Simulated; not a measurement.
# Ni4F12, PBEsol +U: a self-consistent calculation at fixed positions

Program: an electronic-structure code (development build), plane waves with its own PAW datasets. The cell is a known structure type with other elements put in, at an estimated volume. It was generated, and needn't be a real material.

## Input

Lengths are in Å, energies in eV and positions fractional. Keys for the starting density, mixing and convergence are left out.

```yaml
crystal:
  lattice:
    - [2.33764565, 1.34964071, 4.39215466]
    - [-2.33764664, 4.04892312, 0.0]
    - [7.01293893, -1.34964071, -4.39215466]
  atoms:
    - { symbol: Ni, position: [0.0, 0.0, 0.0], spin: 2.0 }
    - { symbol: Ni, position: [0.5, 0.0, 0.5], spin: 2.0 }
    - { symbol: Ni, position: [0.0, 0.5, 0.5], spin: 2.0 }
    - { symbol: Ni, position: [0.5, 0.5, 0.0], spin: -2.0 }
    - { symbol: F, position: [0.17635, 0.25, 0.92635] }
    - { symbol: F, position: [0.67635, 0.25, 0.42635] }
    - { symbol: F, position: [0.0, 0.6027, 0.75] }
    - { symbol: F, position: [0.5, 0.6027, 0.25] }
    - { symbol: F, position: [0.32365, 0.8973, 0.07365] }
    - { symbol: F, position: [0.82365, 0.8973, 0.57365] }
    - { symbol: F, position: [0.32365, 0.75, 0.57365] }
    - { symbol: F, position: [0.82365, 0.75, 0.07365] }
    - { symbol: F, position: [0.0, 0.3973, 0.25] }
    - { symbol: F, position: [0.5, 0.3973, 0.75] }
    - { symbol: F, position: [0.17635, 0.1027, 0.42635] }
    - { symbol: F, position: [0.67635, 0.1027, 0.92635] }
kpoints:
  mp_grid: { grid: [4, 5, 3], shift: [0.5, 0.5, 0.5] }
magnetization:
  spin_polarized: true
scf:
  occupations: { method: fermi_dirac }
hamiltonian:
  pseudopotentials: { kind: paw }
  xc: pbesol
  hubbard:
    projectors: all-electron-ortho-atomic
    sites: [{ species: Ni, l: d, u_eff: 3.37 }]
basis:
  ecutwfc: 420
```

## Result

- Free energy: -32811.1293 eV per cell, -2050.6956 eV per atom (its zero depends on the PAW datasets)
- Energy extrapolated to zero smearing: -32811.0697 eV per cell
- Valence electrons: 156
- k-points at the start of the run: 30
- Spin: collinear
- Total spin moment of the cell: about -4.0 μB

Electrons near each atom are the smooth valence density's integral over a sphere (radii in Å: Ni 1.38, F 0.96). The spheres may overlap, only waves up to 11 Å⁻¹ are summed, and the values aren't ionic charges. The spin moments are the program's own, from other spheres that don't overlap.

| Atom | Electrons | Spin moment, μB |
|---|---|---|
| Ni 1 | 18.58 | -1.00 |
| Ni 2 | 18.58 | -1.00 |
| Ni 3 | 18.58 | -1.00 |
| Ni 4 | 18.58 | -1.00 |
| F 5 | 6.68 | 0.02 |
| F 6 | 6.68 | 0.02 |
| F 7 | 6.68 | 0.01 |
| F 8 | 6.68 | 0.01 |
| F 9 | 6.68 | 0.02 |
| F 10 | 6.68 | 0.02 |
| F 11 | 6.68 | 0.02 |
| F 12 | 6.68 | 0.02 |
| F 13 | 6.68 | 0.01 |
| F 14 | 6.68 | 0.01 |
| F 15 | 6.68 | 0.02 |
| F 16 | 6.68 | 0.02 |

Long-wave Fourier components of the smooth valence density, as its integral over the cell times exp(-iG·r), in electrons:

| h k l | d, Å | Re | Im |
|---|---|---|---|
| 1 1 -1 | 3.450 | 60.9 | 0.00 |
| 1 -1 1 | 3.450 | 60.9 | 0.00 |
| 0 0 2 | 3.450 | 60.9 | 0.00 |
| 1 -1 -1 | 2.555 | 45.0 | 0.00 |
| 1 1 -3 | 2.555 | 45.0 | 0.00 |
| 2 0 0 | 2.555 | 44.9 | 0.00 |
| 0 2 -2 | 2.338 | 19.5 | 0.00 |
| 1 1 1 | 2.338 | 19.5 | 0.00 |
| 1 -1 3 | 2.338 | 19.5 | 0.00 |
| 2 0 -2 | 2.196 | -7.28 | 0.00 |
| 1 -2 1 | 2.064 | -41.7 | 0.00 |
| 1 2 -3 | 2.064 | 41.7 | 0.00 |
| 0 1 2 | 2.064 | 41.7 | 0.00 |
| 2 1 0 | 2.064 | -41.8 | 0.00 |

This state isn't known to be the ground state.
